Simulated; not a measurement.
# BiNaF6, r2SCAN: a self-consistent calculation at fixed positions

Program: an electronic-structure code (development build), plane waves with its own PAW datasets. The cell is strained, with displaced atoms. It was generated, and needn't be a real material.

## Input

Lengths are in Å, energies in eV and positions fractional. Keys for the starting density, mixing and convergence are left out.

```yaml
crystal:
  lattice:
    - [5.284284, 0.100582, -0.048126]
    - [-2.555035, 4.610588, 0.008192]
    - [-0.102548, -3.124186, 4.887796]
  atoms:
    - { symbol: Bi, position: [0.008968, 0.989577, 0.992395] }
    - { symbol: Na, position: [0.514417, 0.005567, 0.486873] }
    - { symbol: F, position: [0.376498, 0.179777, 0.216879] }
    - { symbol: F, position: [0.021223, 0.417804, 0.222558] }
    - { symbol: F, position: [0.811448, 0.84015, 0.239371] }
    - { symbol: F, position: [0.592304, 0.768729, 0.754723] }
    - { symbol: F, position: [0.95665, 0.578908, 0.765734] }
    - { symbol: F, position: [0.185193, 0.172983, 0.763787] }
kpoints:
  mp_grid: { grid: [4, 5, 4], shift: [0.5, 0.0, 0.0] }
magnetization:
  spin_polarized: false
scf:
  occupations: { method: fermi_dirac }
  lower_state_search: "off"
hamiltonian:
  pseudopotentials: { kind: paw }
  xc: r2scan
basis:
  ecutwfc: 500
```

## Result

- Free energy: -18758.1367 eV per cell, -2344.7671 eV per atom (its zero depends on the PAW datasets)
- Energy extrapolated to zero smearing: -18758.1367 eV per cell
- Valence electrons: 66
- k-points at the start of the run: 40
- Spin: not polarised

Electrons near each atom are the smooth valence density's integral over a sphere (radii in Å: Bi 1.40, Na 1.40, F 0.96). The spheres may overlap, only waves up to 11 Å⁻¹ are summed, and the values aren't ionic charges.

| Atom | Electrons |
|---|---|
| Bi 1 | 13.92 |
| Na 2 | 8.18 |
| F 3 | 6.85 |
| F 4 | 6.73 |
| F 5 | 6.73 |
| F 6 | 6.73 |
| F 7 | 6.85 |
| F 8 | 6.73 |

Long-wave Fourier components of the smooth valence density, as the integral over the cell of the density times exp(-iG·r), in electrons:

| h k l | d, Å | Re | Im |
|---|---|---|---|
| 0 0 1 | 4.877 | 7.53 | 0.07 |
| 0 1 -1 | 4.447 | 9.52 | 2.15 |
| 1 0 0 | 4.425 | 10.4 | 0.10 |
| 1 -1 0 | 4.335 | 10.6 | -0.97 |
| 1 0 -1 | 3.971 | 16.4 | -2.23 |
| 0 1 0 | 3.918 | 15.6 | 0.58 |
| 1 -1 1 | 3.825 | 15.1 | 0.01 |
| 0 1 -2 | 2.886 | 17.1 | -2.05 |
| 1 -1 -1 | 2.861 | 15.3 | -3.92 |
| 1 0 1 | 2.853 | 15.8 | -1.62 |
| 1 1 -1 | 2.722 | -0.59 | -2.50 |
| 2 -1 0 | 2.640 | 0.47 | -3.03 |
| 1 -2 1 | 2.634 | -1.13 | -2.26 |
| 1 0 -2 | 2.501 | -4.74 | -0.26 |

This state isn't known to be the ground state.
